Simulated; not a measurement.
# KC3H9, a composed functional: a self-consistent calculation at fixed positions

Program: an electronic-structure code (development build), plane waves with its own PAW datasets. The system is an isolated atom, molecule or cluster in a periodic box.

## Input

Lengths are in Å, energies in eV and positions fractional. Keys for the starting density, mixing and convergence are left out.

```yaml
crystal:
  lattice:
    - [17.954033, 0.0, 0.0]
    - [0.0, 17.954033, 0.0]
    - [0.0, 0.0, 17.954033]
  atoms:
    - { symbol: K, position: [0.5, 0.5, 0.5] }
    - { symbol: C, position: [0.653880811, 0.5, 0.5] }
    - { symbol: H, position: [0.673915307, 0.5, 0.557309644] }
    - { symbol: H, position: [0.673915307, 0.450368393, 0.471345178] }
    - { symbol: H, position: [0.673915307, 0.549631607, 0.471345178] }
    - { symbol: C, position: [0.423059595, 0.633264691, 0.5] }
    - { symbol: H, position: [0.413042346, 0.650615074, 0.557309644] }
    - { symbol: H, position: [0.456024579, 0.675430878, 0.471345178] }
    - { symbol: H, position: [0.370060114, 0.62579927, 0.471345178] }
    - { symbol: C, position: [0.423059595, 0.366735309, 0.5] }
    - { symbol: H, position: [0.413042346, 0.349384926, 0.557309644] }
    - { symbol: H, position: [0.370060114, 0.37420073, 0.471345178] }
    - { symbol: H, position: [0.456024579, 0.324569122, 0.471345178] }
kpoints:
  mp_grid: { grid: [1, 1, 1], shift: [0.0, 0.0, 0.0] }
magnetization:
  spin_polarized: false
scf:
  occupations: { method: fermi_dirac, width: 0.0321 }
  lower_state_search: "off"
hamiltonian:
  pseudopotentials: { kind: paw }
  xc: { exchange: slater, correlation: vwn5 }
basis:
  ecutwfc: 420
```

## Result

- Free energy: -2361.2832 eV per cell, -181.6372 eV per atom (its zero depends on the PAW datasets)
- Energy extrapolated to zero smearing: -2361.2387 eV per cell
- Valence electrons: 30
- k-points at the start of the run: 1
- Spin: not polarised

Electrons near each atom are the smooth valence density's integral over a sphere (radii in Å: K 1.40, C 1.06, H 0.66). The spheres may overlap, only waves up to 11 Å⁻¹ are summed, and the values aren't ionic charges.

| Atom | Electrons |
|---|---|
| K 1 | 7.86 |
| C 2 | 4.24 |
| H 3 | 0.85 |
| H 4 | 0.85 |
| H 5 | 0.85 |
| C 6 | 4.24 |
| H 7 | 0.85 |
| H 8 | 0.85 |
| H 9 | 0.85 |
| C 10 | 4.24 |
| H 11 | 0.85 |
| H 12 | 0.85 |
| H 13 | 0.85 |

Long-wave Fourier components of the smooth valence density, as its integral over the cell times exp(-iG·r), in electrons:

| h k l | d, Å | Re | Im |
|---|---|---|---|
| 0 0 1 | 17.954 | -29.3 | -0.01 |
| 0 1 0 | 17.954 | -24.3 | 0.00 |
| 1 0 0 | 17.954 | -24.3 | -0.81 |
| 0 1 1 | 12.695 | 23.7 | -0.01 |
| 0 1 -1 | 12.695 | 23.7 | 0.01 |
| 1 0 1 | 12.695 | 23.7 | 0.78 |
| 1 0 -1 | 12.695 | 23.7 | 0.79 |
| 1 1 0 | 12.695 | 19.4 | -1.48 |
| 1 -1 0 | 12.695 | 19.4 | -1.48 |
| 1 1 1 | 10.366 | -19.0 | 1.46 |
| 1 1 -1 | 10.366 | -19.0 | 1.42 |
| 1 -1 1 | 10.366 | -19.0 | 1.46 |
| 1 -1 -1 | 10.366 | -19.0 | 1.42 |
| 0 0 2 | 8.977 | 27.2 | 0.11 |

This state isn't known to be the ground state.
